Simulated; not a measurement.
# Tb2P2, PBE +U: a self-consistent calculation at fixed positions

Program: an electronic-structure code (development build), plane waves with its own PAW datasets. The cell is a known structure type with other elements put in, at an estimated volume. It was generated, and needn't be a real material.

## Input

Lengths are in Å, energies in eV and positions fractional. Keys for the starting density, mixing and convergence are left out.

```yaml
crystal:
  lattice:
    - [5.53202143, 2.76601072, 2.76601072]
    - [2.76601072, 5.53202143, 2.76601072]
    - [2.76601072, 2.76601072, 5.53202143]
  atoms:
    - { symbol: Tb, position: [0.0, 0.0, 0.0], spin: 6.0 }
    - { symbol: Tb, position: [0.5, 0.5, 0.5], spin: -6.0 }
    - { symbol: P, position: [0.25, 0.25, 0.25] }
    - { symbol: P, position: [0.75, 0.75, 0.75] }
kpoints:
  mp_grid: { grid: [5, 5, 5], shift: [0.5, 0.5, 0.5] }
magnetization:
  spin_polarized: true
scf:
  occupations: { method: fermi_dirac }
hamiltonian:
  pseudopotentials: { kind: paw }
  xc: pbe
  hubbard:
    sites: [{ species: Tb, l: f, u_eff: 6.6 }]
    projectors: all-electron-ortho-atomic
basis:
  ecutwfc: 420
```

## Result

- Free energy: -21404.3078 eV per cell, -5351.0770 eV per atom (its zero depends on the PAW datasets)
- Energy extrapolated to zero smearing: -21404.2971 eV per cell
- Valence electrons: 48
- k-points at the start of the run: 19
- Spin: collinear
- Total spin moment of the cell: about 0.0 μB

Electrons near each atom are the smooth valence density's integral over a sphere (radii in Å: Tb 1.40, P 1.39). The spheres may overlap, only waves up to 11 Å⁻¹ are summed, and the values aren't ionic charges. The spin moments are the program's own, from other spheres that don't overlap.

| Atom | Electrons | Spin moment, μB |
|---|---|---|
| Tb 1 | 16.81 | 6.01 |
| Tb 2 | 16.81 | -6.01 |
| P 3 | 4.74 | 0.00 |
| P 4 | 4.74 | 0.00 |

Long-wave Fourier components of the smooth valence density, as its integral over the cell times exp(-iG·r), in electrons:

| h k l | d, Å | Re | Im |
|---|---|---|---|
| 2 2 2 | 3.194 | 19.8 | 0.00 |
| 0 1 1 | 3.194 | 19.8 | 0.00 |
| 1 0 1 | 3.194 | 19.8 | 0.00 |
| 1 1 0 | 3.194 | 19.8 | 0.00 |
| 1 2 1 | 2.766 | 24.5 | 0.00 |
| 2 1 1 | 2.766 | 24.5 | 0.00 |
| 1 1 2 | 2.766 | 24.5 | 0.00 |
| 3 3 2 | 1.956 | 15.2 | 0.00 |
| 2 3 3 | 1.956 | 15.2 | 0.00 |
| 3 2 3 | 1.956 | 15.2 | 0.00 |
| 1 0 -1 | 1.956 | 15.2 | 0.00 |
| 1 -1 0 | 1.956 | 15.2 | 0.00 |
| 0 1 -1 | 1.956 | 15.2 | 0.00 |
| 3 4 3 | 1.668 | 11.6 | 0.00 |

This state isn't known to be the ground state. An open f shell has many self-consistent states, and a run often ends in a higher one.
